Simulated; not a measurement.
# Hg4Zn4Br4S4, RPBE: a self-consistent calculation at fixed positions

Program: an electronic-structure code (development build), plane waves with its own PAW datasets. The cell is a known structure type with other elements put in, at an estimated volume, with no exact symmetry. It was generated, and needn't be a real material.

## Input

Lengths are in Å, energies in eV and positions fractional. Keys for the starting density, mixing and convergence are left out.

```yaml
crystal:
  lattice:
    - [9.02602798, 0.02732503, -0.02552656]
    - [4.4851453, -9.1100359, -0.0428695]
    - [0.01307007, -0.01511396, -4.62355684]
  atoms:
    - { symbol: Hg, position: [0.731678, 0.999574, 0.474981] }
    - { symbol: Hg, position: [0.275815, 0.003505, 0.504302] }
    - { symbol: Hg, position: [0.867899, 0.293596, 0.505938] }
    - { symbol: Hg, position: [0.121457, 0.73301, 0.475472] }
    - { symbol: Zn, position: [0.605366, 0.283026, 0.050157] }
    - { symbol: Zn, position: [0.42456, 0.715664, 0.019031] }
    - { symbol: Zn, position: [0.882865, 0.706628, 0.967086] }
    - { symbol: Zn, position: [0.126655, 0.294212, 0.011757] }
    - { symbol: Br, position: [0.769163, 0.497862, 0.012273] }
    - { symbol: Br, position: [0.273789, 0.483721, 0.0026] }
    - { symbol: Br, position: [0.529638, 0.983261, 0.97697] }
    - { symbol: Br, position: [0.98714, 0.004478, 0.005285] }
    - { symbol: S, position: [0.598849, 0.243818, 0.464528] }
    - { symbol: S, position: [0.39293, 0.742133, 0.488408] }
    - { symbol: S, position: [0.860909, 0.752256, 0.502214] }
    - { symbol: S, position: [0.104437, 0.265635, 0.532164] }
kpoints:
  mp_grid: { grid: [3, 2, 4], shift: [0.5, 0.0, 0.5] }
magnetization:
  spin_polarized: false
scf:
  occupations: { method: methfessel_paxton, width: 0.0749 }
  lower_state_search: "off"
hamiltonian:
  pseudopotentials: { kind: paw }
  xc: rpbe
basis:
  ecutwfc: 420
```

## Result

- Free energy: -83388.0784 eV per cell, -5211.7549 eV per atom (its zero depends on the PAW datasets)
- Energy extrapolated to zero smearing: -83388.0786 eV per cell
- Valence electrons: 180
- k-points at the start of the run: 12
- Spin: not polarised

Electrons near each atom are the smooth valence density's integral over a sphere (radii in Å: Hg 1.40, Zn 1.40, Br 1.40, S 1.32). The spheres may overlap, only waves up to 11 Å⁻¹ are summed, and the values aren't ionic charges.

| Atom | Electrons |
|---|---|
| Hg 1 | 18.84 |
| Hg 2 | 18.61 |
| Hg 3 | 18.89 |
| Hg 4 | 18.65 |
| Zn 5 | 11.49 |
| Zn 6 | 11.24 |
| Zn 7 | 11.27 |
| Zn 8 | 11.23 |
| Br 9 | 6.09 |
| Br 10 | 6.06 |
| Br 11 | 6.08 |
| Br 12 | 6.06 |
| S 13 | 5.72 |
| S 14 | 5.47 |
| S 15 | 5.69 |
| S 16 | 5.92 |

Long-wave Fourier components of the smooth valence density, as its integral over the cell times exp(-iG·r), in electrons:

| h k l | d, Å | Re | Im |
|---|---|---|---|
| 0 1 0 | 9.123 | 19.1 | -0.01 |
| 1 0 0 | 8.110 | 17.1 | 4.52 |
| 1 1 0 | 8.071 | 10.3 | -0.73 |
| 1 -1 0 | 5.058 | -27.8 | 0.33 |
| 1 2 0 | 5.030 | -27.5 | 4.26 |
| 0 0 1 | 4.623 | -21.7 | -7.18 |
| 0 2 0 | 4.562 | -30.3 | 6.29 |
| 2 1 0 | 4.513 | -35.1 | 1.23 |
| 0 1 1 | 4.135 | -34.8 | -0.66 |
| 0 1 -1 | 4.113 | -31.8 | 0.46 |
| 2 0 0 | 4.055 | -18.7 | 1.40 |
| 2 2 0 | 4.035 | -31.9 | 3.29 |
| 1 1 1 | 4.026 | -9.77 | -6.25 |
| 1 0 1 | 4.020 | -17.1 | 4.65 |

This state isn't known to be the ground state.
